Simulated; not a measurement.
# SrPd3Al2, PBE: a self-consistent calculation at fixed positions

Program: an electronic-structure code (development build), plane waves with its own PAW datasets. The cell is a known structure type with other elements put in, then strained and with its atoms displaced. It was generated, and needn't be a real material.

## Input

Lengths are in Å, energies in eV and positions fractional. Keys for the starting density, mixing and convergence are left out.

```yaml
crystal:
  lattice:
    - [5.600967, -0.040311, 0.00113]
    - [-2.835395, 4.977416, -0.1197]
    - [0.000777, -0.094592, 3.917697]
  atoms:
    - { symbol: Sr, position: [0.020954, 0.992461, 0.013563] }
    - { symbol: Pd, position: [0.499767, 0.014968, 0.492372] }
    - { symbol: Pd, position: [0.501448, 0.493316, 0.512345] }
    - { symbol: Pd, position: [0.019127, 0.514621, 0.533766] }
    - { symbol: Al, position: [0.640903, 0.317509, 0.978208] }
    - { symbol: Al, position: [0.306335, 0.658431, 0.001221] }
kpoints:
  mp_grid: { grid: [4, 4, 5], shift: [0.5, 0.5, 0.0] }
magnetization:
  spin_polarized: false
scf:
  occupations: { method: fermi_dirac }
  lower_state_search: "off"
hamiltonian:
  pseudopotentials: { kind: paw }
  xc: pbe
basis:
  ecutwfc: 420
```

## Result

- Free energy: -25542.2071 eV per cell, -4257.0345 eV per atom (its zero depends on the PAW datasets)
- Energy extrapolated to zero smearing: -25542.1842 eV per cell
- Valence electrons: 70
- k-points at the start of the run: 40
- Spin: not polarised

Electrons near each atom are the smooth valence density's integral over a sphere (radii in Å: Sr 1.40, Pd 1.40, Al 1.40). The spheres may overlap, only waves up to 11 Å⁻¹ are summed, and the values aren't ionic charges.

| Atom | Electrons |
|---|---|
| Sr 1 | 8.09 |
| Pd 2 | 17.48 |
| Pd 3 | 17.46 |
| Pd 4 | 17.52 |
| Al 5 | 2.48 |
| Al 6 | 2.49 |

Long-wave Fourier components of the smooth valence density, as its integral over the cell times exp(-iG·r), in electrons:

| h k l | d, Å | Re | Im |
|---|---|---|---|
| 0 1 0 | 4.953 | -9.69 | -0.46 |
| 1 -1 0 | 4.905 | -9.87 | -3.24 |
| 1 0 0 | 4.846 | -9.84 | -2.93 |
| 0 0 1 | 3.914 | -32.8 | 3.00 |
| 0 1 -1 | 3.146 | 16.2 | 5.30 |
| 1 -1 1 | 3.096 | 15.7 | -0.96 |
| 1 0 -1 | 3.081 | 16.2 | -1.11 |
| 1 -1 -1 | 3.025 | 15.5 | 1.98 |
| 1 0 1 | 3.010 | 16.2 | 2.28 |
| 0 1 1 | 3.001 | 15.3 | -3.65 |
| 1 -2 0 | 2.862 | -6.03 | -1.31 |
| 1 1 0 | 2.827 | -5.87 | 3.61 |
| 2 -1 0 | 2.800 | -6.27 | 2.33 |
| 0 2 0 | 2.476 | 32.2 | -2.51 |

This state isn't known to be the ground state.
